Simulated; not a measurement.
# La2Pb6Tl, a composed functional: a self-consistent calculation at fixed positions

Program: an electronic-structure code (development build), plane waves with its own PAW datasets. The cell is a crystal's, with a point defect. It was generated, and needn't be a real material.

## Input

Lengths are in Å, energies in eV and positions fractional. Keys for the starting density, mixing and convergence are left out.

```yaml
crystal:
  lattice:
    - [5.075375, 0.005573, -5.072737]
    - [0.002817, 5.074388, -0.002756]
    - [5.073659, 6.1e-05, 5.071021]
  atoms:
    - { symbol: La, position: [0.005291, 0.016683, 0.996868] }
    - { symbol: La, position: [0.508993, 0.009598, 0.520085] }
    - { symbol: Pb, position: [0.233224, 0.505637, 0.767569] }
    - { symbol: Pb, position: [0.752235, 0.495466, 0.243711] }
    - { symbol: Pb, position: [0.001208, 0.019205, 0.501998] }
    - { symbol: Pb, position: [0.502032, 0.010504, 0.010255] }
    - { symbol: Pb, position: [0.244218, 0.475486, 0.248978] }
    - { symbol: Pb, position: [0.759066, 0.547176, 0.761975] }
    - { symbol: Tl, position: [0.489175, 0.577407, 0.034045] }
kpoints:
  mp_grid: { grid: [3, 4, 3], shift: [0.5, 0.0, 0.0] }
magnetization:
  spin_polarized: false
scf:
  occupations: { method: fermi_dirac }
  lower_state_search: "off"
hamiltonian:
  pseudopotentials: { kind: paw }
  xc: { exchange: r2scan, correlation: pbe }
basis:
  ecutwfc: 500
```

## Result

- Free energy: -95493.9110 eV per cell, -10610.4346 eV per atom (its zero depends on the PAW datasets)
- Energy extrapolated to zero smearing: -95493.8186 eV per cell
- Valence electrons: 119
- k-points at the start of the run: 19
- Spin: not polarised

Electrons near each atom are the smooth valence density's integral over a sphere (radii in Å: La 1.40, Pb 1.40, Tl 1.40). The spheres may overlap, only waves up to 11 Å⁻¹ are summed, and the values aren't ionic charges.

| Atom | Electrons |
|---|---|
| La 1 | 8.17 |
| La 2 | 8.12 |
| Pb 3 | 12.14 |
| Pb 4 | 12.23 |
| Pb 5 | 11.99 |
| Pb 6 | 12.54 |
| Pb 7 | 12.27 |
| Pb 8 | 12.12 |
| Tl 9 | 12.32 |

Long-wave Fourier components of the smooth valence density, as its integral over the cell times exp(-iG·r), in electrons:

| h k l | d, Å | Re | Im |
|---|---|---|---|
| 1 0 0 | 7.176 | -8.68 | -0.44 |
| 0 0 1 | 7.173 | 14.0 | -1.83 |
| 1 0 1 | 5.074 | -17.3 | 2.29 |
| 0 1 0 | 5.074 | -15.8 | 3.03 |
| 1 0 -1 | 5.072 | -16.8 | -4.52 |
| 1 1 0 | 4.146 | 2.43 | -3.86 |
| 0 1 1 | 4.143 | -14.0 | 7.06 |
| 0 1 -1 | 4.143 | -5.88 | 2.11 |
| 1 -1 0 | 4.140 | 9.35 | 5.87 |
| 1 1 1 | 3.590 | -1.95 | -6.22 |
| 1 1 -1 | 3.589 | 0.76 | 0.88 |
| 2 0 0 | 3.588 | 0.72 | -1.43 |
| 0 0 2 | 3.587 | -0.09 | -3.33 |
| 1 -1 1 | 3.586 | -0.06 | 2.02 |

This state isn't known to be the ground state.
